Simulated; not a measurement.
# CrAsO4, PBE +U: a self-consistent calculation at fixed positions

Program: an electronic-structure code (development build), plane waves with its own PAW datasets. The cell is a known structure type with other elements put in, then strained and with its atoms displaced. It was generated, and needn't be a real material.

## Input

Lengths are in Å, energies in eV and positions fractional. Keys for the starting density, mixing and convergence are left out.

```yaml
crystal:
  lattice:
    - [-2.4121, 2.393431, 3.239726]
    - [2.390171, -2.399748, 3.228205]
    - [2.401949, 2.389597, -3.244387]
  atoms:
    - { symbol: Cr, position: [0.997724, 0.02245, 0.02698], spin: 3.0 }
    - { symbol: As, position: [0.251971, 0.747072, 0.502592] }
    - { symbol: O, position: [0.388569, 0.358737, 0.51397] }
    - { symbol: O, position: [0.623653, 0.148061, 0.013596] }
    - { symbol: O, position: [0.852298, 0.906063, 0.507215] }
    - { symbol: O, position: [0.091664, 0.576573, 0.918848] }
kpoints:
  mp_grid: { grid: [5, 5, 5], shift: [0.5, 0.0, 0.0] }
magnetization:
  spin_polarized: true
scf:
  occupations: { method: fermi_dirac }
  lower_state_search: "off"
hamiltonian:
  pseudopotentials: { kind: paw }
  xc: pbe
  hubbard:
    projectors: all-electron-ortho-atomic
    sites: [{ species: Cr, l: d, u_eff: 3.38 }]
basis:
  ecutwfc: 420
```

## Result

- Free energy: -10495.2113 eV per cell, -1749.2019 eV per atom (its zero depends on the PAW datasets)
- Energy extrapolated to zero smearing: -10495.1691 eV per cell
- Valence electrons: 53
- k-points at the start of the run: 63
- Spin: collinear
- Total spin moment of the cell: about 1.4 μB

Electrons near each atom are the smooth valence density's integral over a sphere (radii in Å: Cr 1.40, As 1.40, O 0.95). The spheres may overlap, only waves up to 11 Å⁻¹ are summed, and the values aren't ionic charges. The spin moments are the program's own, from other spheres that don't overlap.

| Atom | Electrons | Spin moment, μB |
|---|---|---|
| Cr 1 | 14.03 | 1.98 |
| As 2 | 14.21 | -0.03 |
| O 3 | 5.59 | -0.20 |
| O 4 | 5.60 | -0.17 |
| O 5 | 5.50 | -0.28 |
| O 6 | 5.44 | -0.37 |

Eigenvalues of the Hubbard occupation matrices (spin up; spin down):

- Cr 1 3d: 0.44 0.45 0.57 0.96 0.97; 0.11 0.12 0.19 0.21 0.28

Long-wave Fourier components of the smooth valence density, as its integral over the cell times exp(-iG·r), in electrons:

| h k l | d, Å | Re | Im |
|---|---|---|---|
| 1 0 -1 | 3.863 | 9.46 | 11.3 |
| 0 1 -1 | 3.849 | 10.2 | -9.27 |
| 1 0 0 | 3.842 | 10.1 | -9.45 |
| 0 1 0 | 3.838 | 9.68 | 6.90 |
| 1 -1 0 | 3.393 | -1.06 | 2.25 |
| 0 0 1 | 3.378 | -1.37 | 1.01 |
| 1 1 -1 | 3.234 | 0.03 | 0.19 |
| 1 -1 -1 | 2.396 | 2.10 | 2.59 |
| 1 -1 1 | 2.392 | 2.11 | -2.25 |
| 2 0 -1 | 2.345 | 16.8 | -12.7 |
| 1 1 -2 | 2.343 | 16.6 | 15.8 |
| 0 2 -1 | 2.337 | 15.4 | -14.4 |
| 1 1 0 | 2.329 | 14.8 | 12.9 |
| 2 -1 -1 | 2.040 | 9.26 | -5.18 |

This state isn't known to be the ground state.
